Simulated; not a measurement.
# Cs2Cl6Re, HSE06: a self-consistent calculation at fixed positions

Program: an electronic-structure code (development build), plane waves with its own PAW datasets. The cell matches entry 1539495 of the Crystallography Open Database, at 0.976 times its volume per atom.

## Input

Lengths are in Å, energies in eV and positions fractional. Keys for the starting density, mixing and convergence are left out.

```yaml
crystal:
  lattice:
    - [0.0, 5.086288, 5.086288]
    - [5.086288, 0.0, 5.086288]
    - [5.086288, 5.086288, 0.0]
  atoms:
    - { symbol: Cs, position: [0.25, 0.25, 0.25] }
    - { symbol: Cs, position: [0.75, 0.75, 0.75] }
    - { symbol: Cl, position: [0.7698, 0.2302, 0.2302] }
    - { symbol: Cl, position: [0.2302, 0.7698, 0.2302] }
    - { symbol: Cl, position: [0.2302, 0.7698, 0.7698] }
    - { symbol: Cl, position: [0.7698, 0.2302, 0.7698] }
    - { symbol: Cl, position: [0.2302, 0.2302, 0.7698] }
    - { symbol: Cl, position: [0.7698, 0.7698, 0.2302] }
    - { symbol: Re, position: [0.0, 0.0, 0.0] }
kpoints:
  mp_grid: { grid: [2, 2, 2], shift: [0, 0, 0] }
magnetization:
  spin_polarized: false
scf:
  occupations: { method: fermi_dirac, width: 0.0844 }
hamiltonian:
  pseudopotentials: { kind: paw }
  xc: hse06
basis:
  ecutwfc: 420
```

## Result

The hybrid ran on the mesh above. Its free energy and density were then corrected to a 3×3×3 mesh, by adding the change that a PBE run showed between the two meshes.

- Free energy: -28712.4143 eV per cell, -3190.2683 eV per atom (its zero depends on the PAW datasets)
- Valence electrons: 75
- k-points at the start of the run: 3
- Spin: not polarised

Electrons near each atom are the smooth valence density's integral over a sphere (radii in Å: Cs 1.40, Cl 1.28, Re 1.40). The spheres may overlap, only waves up to 11 Å⁻¹ are summed, and the values aren't ionic charges.

| Atom | Electrons |
|---|---|
| Cs 1 | 6.69 |
| Cs 2 | 6.69 |
| Cl 3 | 6.29 |
| Cl 4 | 6.29 |
| Cl 5 | 6.29 |
| Cl 6 | 6.29 |
| Cl 7 | 6.29 |
| Cl 8 | 6.29 |
| Re 9 | 13.67 |

Long-wave Fourier components of the smooth valence density, as its integral over the cell times exp(-iG·r), in electrons:

| h k l | d, Å | Re | Im |
|---|---|---|---|
| 0 0 1 | 5.873 | 16.8 | 0.00 |
| 0 1 0 | 5.873 | 16.8 | 0.00 |
| 1 0 0 | 5.873 | 16.8 | 0.00 |
| 1 1 1 | 5.873 | 16.8 | 0.00 |
| 0 1 1 | 5.086 | 11.4 | 0.00 |
| 1 0 1 | 5.086 | 11.4 | 0.00 |
| 1 1 0 | 5.086 | 11.4 | 0.00 |
| 0 1 -1 | 3.596 | 9.44 | 0.00 |
| 1 0 -1 | 3.596 | 9.44 | 0.00 |
| 1 1 2 | 3.596 | 9.44 | 0.00 |
| 1 2 1 | 3.596 | 9.44 | 0.00 |
| 1 -1 0 | 3.596 | 9.44 | 0.00 |
| 2 1 1 | 3.596 | 9.44 | 0.00 |
| 0 1 2 | 3.067 | 7.40 | 0.00 |

This state isn't known to be the ground state.
